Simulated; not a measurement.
# P4Mg2B2, r2SCAN: a self-consistent calculation at fixed positions

Program: an electronic-structure code (development build), plane waves with its own PAW datasets. The cell is a known structure type with other elements put in, then strained and with its atoms displaced. It was generated, and needn't be a real material.

## Input

Lengths are in Å, energies in eV and positions fractional. Keys for the starting density, mixing and convergence are left out.

```yaml
crystal:
  lattice:
    - [-0.049124, 5.367302, 0.062854]
    - [5.383884, -0.049124, -0.022284]
    - [2.687041, 2.603634, -4.791542]
  atoms:
    - { symbol: P, position: [0.377409, 0.400402, 0.755907] }
    - { symbol: P, position: [0.636332, 0.120768, 0.235483] }
    - { symbol: P, position: [0.871053, 0.84873, 0.738932] }
    - { symbol: P, position: [0.149895, 0.625643, 0.248275] }
    - { symbol: Mg, position: [0.514965, 0.5045, 0.983514] }
    - { symbol: Mg, position: [0.22385, 0.734064, 0.519744] }
    - { symbol: B, position: [0.009063, 0.984482, 0.997859] }
    - { symbol: B, position: [0.76637, 0.255269, 0.482898] }
kpoints:
  mp_grid: { grid: [4, 4, 4], shift: [0.0, 0.0, 0.0] }
magnetization:
  spin_polarized: false
scf:
  occupations: { method: fermi_dirac }
  lower_state_search: "off"
hamiltonian:
  pseudopotentials: { kind: paw }
  xc: r2scan
basis:
  ecutwfc: 500
```

## Result

- Free energy: -7195.5393 eV per cell, -899.4424 eV per atom (its zero depends on the PAW datasets)
- Energy extrapolated to zero smearing: -7195.4719 eV per cell
- Valence electrons: 46
- k-points at the start of the run: 36
- Spin: not polarised

Electrons near each atom are the smooth valence density's integral over a sphere (radii in Å: P 1.39, Mg 1.40, B 1.15). The spheres may overlap, only waves up to 11 Å⁻¹ are summed, and the values aren't ionic charges.

| Atom | Electrons |
|---|---|
| P 1 | 4.59 |
| P 2 | 4.48 |
| P 3 | 4.69 |
| P 4 | 4.60 |
| Mg 5 | 10.12 |
| Mg 6 | 10.03 |
| B 7 | 2.29 |
| B 8 | 2.28 |

Long-wave Fourier components of the smooth valence density, as its integral over the cell times exp(-iG·r), in electrons:

| h k l | d, Å | Re | Im |
|---|---|---|---|
| 0 0 1 | 4.811 | 0.27 | 1.77 |
| 1 0 0 | 4.733 | -5.02 | -5.65 |
| 0 1 1 | 4.714 | -7.38 | -8.00 |
| 0 1 0 | 4.682 | -7.94 | 7.57 |
| 1 0 1 | 4.641 | -7.36 | 6.19 |
| 1 -1 0 | 3.835 | 0.03 | -0.50 |
| 1 1 1 | 3.766 | 0.13 | -1.49 |
| 1 -1 -1 | 3.032 | 15.9 | -7.53 |
| 1 1 0 | 2.981 | 16.7 | 7.87 |
| 1 -1 1 | 2.967 | 16.8 | 6.72 |
| 1 1 2 | 2.950 | 16.7 | -5.79 |
| 1 0 -1 | 2.781 | -8.01 | 6.86 |
| 0 1 2 | 2.765 | -4.15 | 3.88 |
| 0 1 -1 | 2.746 | -3.83 | -4.53 |

This state isn't known to be the ground state.
